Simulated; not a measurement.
# B4P2Fe10, a composed functional: a self-consistent calculation at fixed positions

Program: an electronic-structure code (development build), plane waves with its own PAW datasets. The cell is a slab in vacuum. It was generated, and needn't be a real material.

## Input

Lengths are in Å, energies in eV and positions fractional. Keys for the starting density, mixing and convergence are left out.

```yaml
crystal:
  lattice:
    - [6.438631, 0.0, 0.0]
    - [-2.172038, 4.944646, 0.0]
    - [0.0, 0.0, 12.240451]
  atoms:
    - { symbol: B, position: [0.291583, 0.521269, 0.257359] }
    - { symbol: B, position: [0.055801, 0.154123, 0.060494] }
    - { symbol: B, position: [0.376651, 0.832501, 0.352148] }
    - { symbol: B, position: [0.148443, 0.960054, 0.166423] }
    - { symbol: P, position: [0.744058, 0.363383, 0.199327] }
    - { symbol: P, position: [0.516211, 0.751715, 0.014026] }
    - { symbol: Fe, position: [0.330296, 0.165944, 0.302293] }
    - { symbol: Fe, position: [0.123987, 0.561228, 0.115329] }
    - { symbol: Fe, position: [0.388027, 0.349943, 0.124985] }
    - { symbol: Fe, position: [0.618342, 0.640576, 0.307964] }
    - { symbol: Fe, position: [0.663906, 0.161693, 0.378898] }
    - { symbol: Fe, position: [0.478958, 0.927572, 0.176508] }
    - { symbol: Fe, position: [0.008384, 0.722821, 0.286087] }
    - { symbol: Fe, position: [0.8242, 0.746748, 0.106371] }
    - { symbol: Fe, position: [0.740932, 0.214681, 0.032227] }
    - { symbol: Fe, position: [0.965961, 0.151028, 0.23369] }
kpoints:
  mp_grid: { grid: [3, 4, 1], shift: [0.5, 0.5, 0.0] }
magnetization:
  spin_polarized: false
scf:
  occupations: { method: fermi_dirac }
  lower_state_search: "off"
hamiltonian:
  pseudopotentials: { kind: paw }
  xc: { exchange: slater, correlation: lyp }
basis:
  ecutwfc: 420
```

## Result

- Free energy: -45923.8754 eV per cell, -2870.2422 eV per atom (its zero depends on the PAW datasets)
- Energy extrapolated to zero smearing: -45923.3589 eV per cell
- Valence electrons: 182
- k-points at the start of the run: 6
- Spin: not polarised

Electrons near each atom are the smooth valence density's integral over a sphere (radii in Å: B 1.15, P 1.39, Fe 1.40). The spheres may overlap, only waves up to 11 Å⁻¹ are summed, and the values aren't ionic charges.

| Atom | Electrons |
|---|---|
| B 1 | 3.06 |
| B 2 | 2.76 |
| B 3 | 2.83 |
| B 4 | 3.38 |
| P 5 | 5.53 |
| P 6 | 4.60 |
| Fe 7 | 16.37 |
| Fe 8 | 16.23 |
| Fe 9 | 16.28 |
| Fe 10 | 15.91 |
| Fe 11 | 15.58 |
| Fe 12 | 16.31 |
| Fe 13 | 16.20 |
| Fe 14 | 16.21 |
| Fe 15 | 15.76 |
| Fe 16 | 16.26 |

Long-wave Fourier components of the smooth valence density, as its integral over the cell times exp(-iG·r), in electrons:

| h k l | d, Å | Re | Im |
|---|---|---|---|
| 0 0 1 | 12.241 | 41.8 | -133 |
| 0 0 2 | 6.120 | -41.4 | -28.4 |
| 1 0 0 | 5.895 | -8.44 | 14.9 |
| 1 0 1 | 5.311 | 9.29 | 6.04 |
| 1 0 -1 | 5.311 | 5.66 | -1.60 |
| 0 1 0 | 4.945 | 5.68 | -8.31 |
| 1 -1 0 | 4.875 | -5.63 | -5.30 |
| 0 1 1 | 4.585 | -9.90 | -4.86 |
| 0 1 -1 | 4.585 | -7.94 | 6.00 |
| 1 -1 1 | 4.529 | -11.4 | 5.86 |
| 1 -1 -1 | 4.529 | 5.75 | 14.4 |
| 1 0 2 | 4.246 | -14.2 | 4.66 |
| 1 0 -2 | 4.246 | 6.42 | 27.8 |
| 0 0 3 | 4.080 | 12.3 | -10.6 |

This state isn't known to be the ground state.
